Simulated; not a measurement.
# O8Li2Fe2P2, PBE: a self-consistent calculation at fixed positions

Program: an electronic-structure code (development build), plane waves with its own PAW datasets. The cell is strained, with displaced atoms. It was generated, and needn't be a real material.

## Input

Lengths are in Å, energies in eV and positions fractional. Keys for the starting density, mixing and convergence are left out.

```yaml
crystal:
  lattice:
    - [2.765766, 4.124096, 0.016865]
    - [2.76287, -4.122159, -0.000119]
    - [-0.018672, -0.012668, -6.147324]
  atoms:
    - { symbol: O, position: [0.708549, 0.782326, 0.762731] }
    - { symbol: O, position: [0.30105, 0.264904, 0.247374] }
    - { symbol: O, position: [0.737569, 0.695332, 0.261156] }
    - { symbol: O, position: [0.224706, 0.303679, 0.745261] }
    - { symbol: Li, position: [0.679126, 0.32144, 0.756181] }
    - { symbol: Li, position: [0.322886, 0.670423, 0.237542] }
    - { symbol: Fe, position: [0.000514, 0.983606, 0.992093] }
    - { symbol: Fe, position: [0.991854, 0.992895, 0.495787] }
    - { symbol: P, position: [0.352281, 0.659442, 0.759988] }
    - { symbol: P, position: [0.668647, 0.353554, 0.246941] }
    - { symbol: O, position: [0.27045, 0.750511, 0.956539] }
    - { symbol: O, position: [0.728051, 0.247246, 0.438418] }
    - { symbol: O, position: [0.750261, 0.267422, 0.04366] }
    - { symbol: O, position: [0.256921, 0.755272, 0.533675] }
kpoints:
  mp_grid: { grid: [4, 4, 3], shift: [0.0, 0.0, 0.0] }
magnetization:
  spin_polarized: false
scf:
  occupations: { method: fermi_dirac }
  lower_state_search: "off"
hamiltonian:
  pseudopotentials: { kind: paw }
  xc: pbe
basis:
  ecutwfc: 420
```

## Result

- Free energy: -15422.8674 eV per cell, -1101.6334 eV per atom (its zero depends on the PAW datasets)
- Energy extrapolated to zero smearing: -15422.7845 eV per cell
- Valence electrons: 96
- k-points at the start of the run: 26
- Spin: not polarised

Electrons near each atom are the smooth valence density's integral over a sphere (radii in Å: O 0.95, Li 1.40, Fe 1.40, P 1.39). The spheres may overlap, only waves up to 11 Å⁻¹ are summed, and the values aren't ionic charges.

| Atom | Electrons |
|---|---|
| O 1 | 5.82 |
| O 2 | 5.74 |
| O 3 | 5.84 |
| O 4 | 5.79 |
| Li 5 | 3.30 |
| Li 6 | 3.86 |
| Fe 7 | 15.49 |
| Fe 8 | 15.45 |
| P 9 | 9.36 |
| P 10 | 10.45 |
| O 11 | 6.07 |
| O 12 | 6.10 |
| O 13 | 6.02 |
| O 14 | 5.83 |

Long-wave Fourier components of the smooth valence density, as its integral over the cell times exp(-iG·r), in electrons:

| h k l | d, Å | Re | Im |
|---|---|---|---|
| 0 0 1 | 6.147 | 0.65 | -0.71 |
| 1 0 0 | 4.593 | 17.6 | 0.95 |
| 0 1 0 | 4.591 | 18.2 | 1.96 |
| 1 -1 0 | 4.123 | 20.1 | 0.61 |
| 1 0 -1 | 3.693 | -6.07 | -2.01 |
| 0 1 -1 | 3.683 | 5.35 | -1.44 |
| 0 1 1 | 3.673 | -6.90 | 2.97 |
| 1 0 1 | 3.667 | 5.88 | 1.25 |
| 1 -1 -1 | 3.431 | 7.35 | -0.71 |
| 1 -1 1 | 3.418 | -8.02 | -0.21 |
| 0 0 2 | 3.074 | 13.4 | 4.05 |
| 1 1 0 | 2.764 | 28.4 | 1.74 |
| 1 0 -2 | 2.563 | 26.2 | -1.16 |
| 0 1 -2 | 2.557 | 26.4 | 0.64 |

This state isn't known to be the ground state.
